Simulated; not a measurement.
# SeLu, r2SCAN: a self-consistent calculation at fixed positions

Program: an electronic-structure code (development build), plane waves with its own PAW datasets. The cell is a known structure type with other elements put in, at an estimated volume. It was generated, and needn't be a real material.

## Input

Lengths are in Å, energies in eV and positions fractional. Keys for the starting density, mixing and convergence are left out.

```yaml
crystal:
  lattice:
    - [0.0, 2.782468, 2.782468]
    - [2.782468, 0.0, 2.782468]
    - [2.782468, 2.782468, 0.0]
  atoms:
    - { symbol: Se, position: [0.5, 0.5, 0.5] }
    - { symbol: Lu, position: [0.0, 0.0, 0.0] }
kpoints:
  mp_grid: { grid: [6, 6, 6], shift: [0.0, 0.0, 0.0] }
magnetization:
  spin_polarized: false
scf:
  occupations: { method: fermi_dirac, width: 0.0654 }
  lower_state_search: "off"
hamiltonian:
  pseudopotentials: { kind: paw }
  xc: r2scan
basis:
  ecutwfc: 500
```

## Result

- Free energy: -20225.3807 eV per cell, -10112.6904 eV per atom (its zero depends on the PAW datasets)
- Energy extrapolated to zero smearing: -20225.3778 eV per cell
- Valence electrons: 41
- k-points at the start of the run: 16
- Spin: not polarised

Electrons near each atom are the smooth valence density's integral over a sphere (radii in Å: Se 1.40, Lu 1.40). The spheres may overlap, only waves up to 11 Å⁻¹ are summed, and the values aren't ionic charges.

| Atom | Electrons |
|---|---|
| Se 1 | 15.33 |
| Lu 2 | 22.94 |

Long-wave Fourier components of the smooth valence density, as its integral over the cell times exp(-iG·r), in electrons:

| h k l | d, Å | Re | Im |
|---|---|---|---|
| 0 0 1 | 3.213 | 6.44 | 0.00 |
| 0 1 0 | 3.213 | 6.44 | 0.00 |
| 1 0 0 | 3.213 | 6.44 | 0.00 |
| 1 1 1 | 3.213 | 6.44 | 0.00 |
| 0 1 1 | 2.783 | 26.8 | 0.00 |
| 1 0 1 | 2.783 | 26.8 | 0.00 |
| 1 1 0 | 2.783 | 26.8 | 0.00 |
| 1 2 1 | 1.968 | 20.0 | 0.00 |
| 2 1 1 | 1.968 | 20.0 | 0.00 |
| 0 1 -1 | 1.968 | 20.0 | 0.00 |
| 1 0 -1 | 1.968 | 20.0 | 0.00 |
| 1 1 2 | 1.968 | 20.0 | 0.00 |
| 1 -1 0 | 1.968 | 20.0 | 0.00 |
| 0 1 2 | 1.678 | 3.82 | 0.00 |

This state isn't known to be the ground state.
